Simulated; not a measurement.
# Lu2Cr2Ge6, r2SCAN +U: a self-consistent calculation at fixed positions

Program: an electronic-structure code (development build), plane waves with its own PAW datasets. The cell is a known structure type with other elements put in, at an estimated volume. It was generated, and needn't be a real material.

## Input

Lengths are in Å, energies in eV and positions fractional. Keys for the starting density, mixing and convergence are left out.

```yaml
crystal:
  lattice:
    - [6.009704, 0.0, 0.0]
    - [-3.004852, 5.20456, 0.0]
    - [0.0, 0.0, 5.591663]
  atoms:
    - { symbol: Lu, position: [0.3333, 0.6667, 0.75] }
    - { symbol: Lu, position: [0.6666, 0.3333, 0.25] }
    - { symbol: Cr, position: [0.0, 0.0, 0.0] }
    - { symbol: Cr, position: [0.0, 0.0, 0.5] }
    - { symbol: Ge, position: [0.19308, 0.3862, 0.25] }
    - { symbol: Ge, position: [0.80688, 0.19308, 0.75] }
    - { symbol: Ge, position: [0.6138, 0.80688, 0.25] }
    - { symbol: Ge, position: [0.80692, 0.6138, 0.75] }
    - { symbol: Ge, position: [0.19312, 0.80692, 0.25] }
    - { symbol: Ge, position: [0.3862, 0.19312, 0.75] }
kpoints:
  mp_grid: { grid: [4, 4, 3], shift: [0.0, 0.0, 0.5] }
magnetization:
  spin_polarized: false
scf:
  occupations: { method: fermi_dirac, width: 0.0182 }
  lower_state_search: "off"
hamiltonian:
  pseudopotentials: { kind: paw }
  xc: r2scan
  hubbard:
    projectors: all-electron-ortho-atomic
    sites: [{ species: Cr, l: d, u: 4.01, j: 0.56 }]
basis:
  ecutwfc: 500
```

## Result

- Free energy: -62063.5093 eV per cell, -6206.3509 eV per atom (its zero depends on the PAW datasets)
- Energy extrapolated to zero smearing: -62063.5085 eV per cell
- Valence electrons: 162
- k-points at the start of the run: 20
- Spin: not polarised

Electrons near each atom are the smooth valence density's integral over a sphere (radii in Å: Lu 1.40, Cr 1.40, Ge 1.40). The spheres may overlap, only waves up to 11 Å⁻¹ are summed, and the values aren't ionic charges.

| Atom | Electrons |
|---|---|
| Lu 1 | 22.83 |
| Lu 2 | 22.83 |
| Cr 3 | 13.78 |
| Cr 4 | 13.78 |
| Ge 5 | 13.28 |
| Ge 6 | 13.28 |
| Ge 7 | 13.28 |
| Ge 8 | 13.28 |
| Ge 9 | 13.28 |
| Ge 10 | 13.28 |

Eigenvalues of the Hubbard occupation matrices (for one spin):

- Cr 3 3d: 0.39 0.39 0.63 0.66 0.66
- Cr 4 3d: 0.39 0.39 0.63 0.66 0.66

Long-wave Fourier components of the smooth valence density, as its integral over the cell times exp(-iG·r), in electrons:

| h k l | d, Å | Re | Im |
|---|---|---|---|
| 0 1 0 | 5.205 | 1.43 | 0.00 |
| 1 0 0 | 5.205 | 1.42 | -0.01 |
| 1 -1 0 | 5.205 | 1.42 | -0.01 |
| 0 1 1 | 3.810 | -6.81 | 0.00 |
| 0 1 -1 | 3.810 | 6.81 | 0.00 |
| 1 0 1 | 3.810 | 6.81 | 0.01 |
| 1 0 -1 | 3.810 | -6.81 | -0.01 |
| 1 -1 1 | 3.810 | -6.81 | -0.01 |
| 1 -1 -1 | 3.810 | 6.81 | 0.01 |
| 1 1 0 | 3.005 | 38.3 | 0.01 |
| 1 -2 0 | 3.005 | 38.3 | 0.01 |
| 2 -1 0 | 3.005 | 38.3 | 0.02 |
| 0 0 2 | 2.796 | -70.5 | 0.00 |
| 0 2 0 | 2.602 | -23.0 | 0.00 |

A later search on this cell and these settings reached a state 19 meV per atom lower, so the state above isn't the ground state.
